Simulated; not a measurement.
# Mn2In4S8, r2SCAN: a self-consistent calculation at fixed positions

Program: an electronic-structure code (development build), plane waves with its own PAW datasets. The cell is strained, with displaced atoms. It was generated, and needn't be a real material.

## Input

Lengths are in Å, energies in eV and positions fractional. Keys for the starting density, mixing and convergence are left out.

```yaml
crystal:
  lattice:
    - [0.006666, 5.146383, 5.470725]
    - [5.570417, -0.058085, 5.535475]
    - [5.450394, 5.091111, 0.061938]
  atoms:
    - { symbol: Mn, position: [0.007052, 0.994184, 0.999427] }
    - { symbol: Mn, position: [0.244655, 0.256711, 0.250534] }
    - { symbol: In, position: [0.624866, 0.618165, 0.625735] }
    - { symbol: In, position: [0.122807, 0.625072, 0.62036] }
    - { symbol: In, position: [0.624439, 0.628213, 0.120261] }
    - { symbol: In, position: [0.616547, 0.12254, 0.630629] }
    - { symbol: S, position: [0.388855, 0.382215, 0.389605] }
    - { symbol: S, position: [0.396573, 0.870237, 0.868393] }
    - { symbol: S, position: [0.384059, 0.386421, 0.846459] }
    - { symbol: S, position: [0.868495, 0.400931, 0.866497] }
    - { symbol: S, position: [0.84517, 0.384533, 0.387801] }
    - { symbol: S, position: [0.857402, 0.874126, 0.869452] }
    - { symbol: S, position: [0.380734, 0.849377, 0.38537] }
    - { symbol: S, position: [0.870269, 0.865053, 0.395421] }
kpoints:
  mp_grid: { grid: [3, 3, 3], shift: [0.0, 0.0, 0.5] }
magnetization:
  spin_polarized: false
scf:
  occupations: { method: gaussian, width: 0.1758 }
  lower_state_search: "off"
hamiltonian:
  pseudopotentials: { kind: paw }
  xc: r2scan
basis:
  ecutwfc: 500
```

## Result

- Free energy: -37505.5050 eV per cell, -2678.9646 eV per atom (its zero depends on the PAW datasets)
- Energy extrapolated to zero smearing: -37505.4069 eV per cell
- Valence electrons: 130
- k-points at the start of the run: 14
- Spin: not polarised

Electrons near each atom are the smooth valence density's integral over a sphere (radii in Å: Mn 1.40, In 1.40, S 1.32). The spheres may overlap, only waves up to 11 Å⁻¹ are summed, and the values aren't ionic charges.

| Atom | Electrons |
|---|---|
| Mn 1 | 14.07 |
| Mn 2 | 13.98 |
| In 3 | 11.46 |
| In 4 | 11.47 |
| In 5 | 11.47 |
| In 6 | 11.50 |
| S 7 | 5.41 |
| S 8 | 5.41 |
| S 9 | 5.40 |
| S 10 | 5.37 |
| S 11 | 5.39 |
| S 12 | 5.38 |
| S 13 | 5.37 |
| S 14 | 5.39 |

Long-wave Fourier components of the smooth valence density, as the integral over the cell of the density times exp(-iG·r), in electrons:

| h k l | d, Å | Re | Im |
|---|---|---|---|
| 0 1 0 | 6.290 | -4.91 | 4.77 |
| 1 1 1 | 6.198 | -4.13 | -5.00 |
| 1 0 0 | 6.196 | -4.49 | 3.61 |
| 0 0 1 | 6.109 | -4.23 | 4.83 |
| 0 1 1 | 5.505 | 1.75 | 1.08 |
| 1 1 0 | 5.471 | -0.21 | 0.00 |
| 1 0 1 | 5.147 | -0.29 | -0.98 |
| 1 2 1 | 3.926 | 23.8 | -0.85 |
| 1 0 -1 | 3.837 | 23.5 | 1.41 |
| 1 -1 0 | 3.800 | 23.4 | -0.84 |
| 0 1 -1 | 3.749 | 23.4 | 0.35 |
| 2 1 1 | 3.748 | 23.5 | -0.28 |
| 1 1 2 | 3.720 | 23.4 | -0.33 |
| 0 2 1 | 3.338 | 22.7 | 24.0 |

This state isn't known to be the ground state. Spin polarisation was switched off, and a magnetic state may lie much lower.
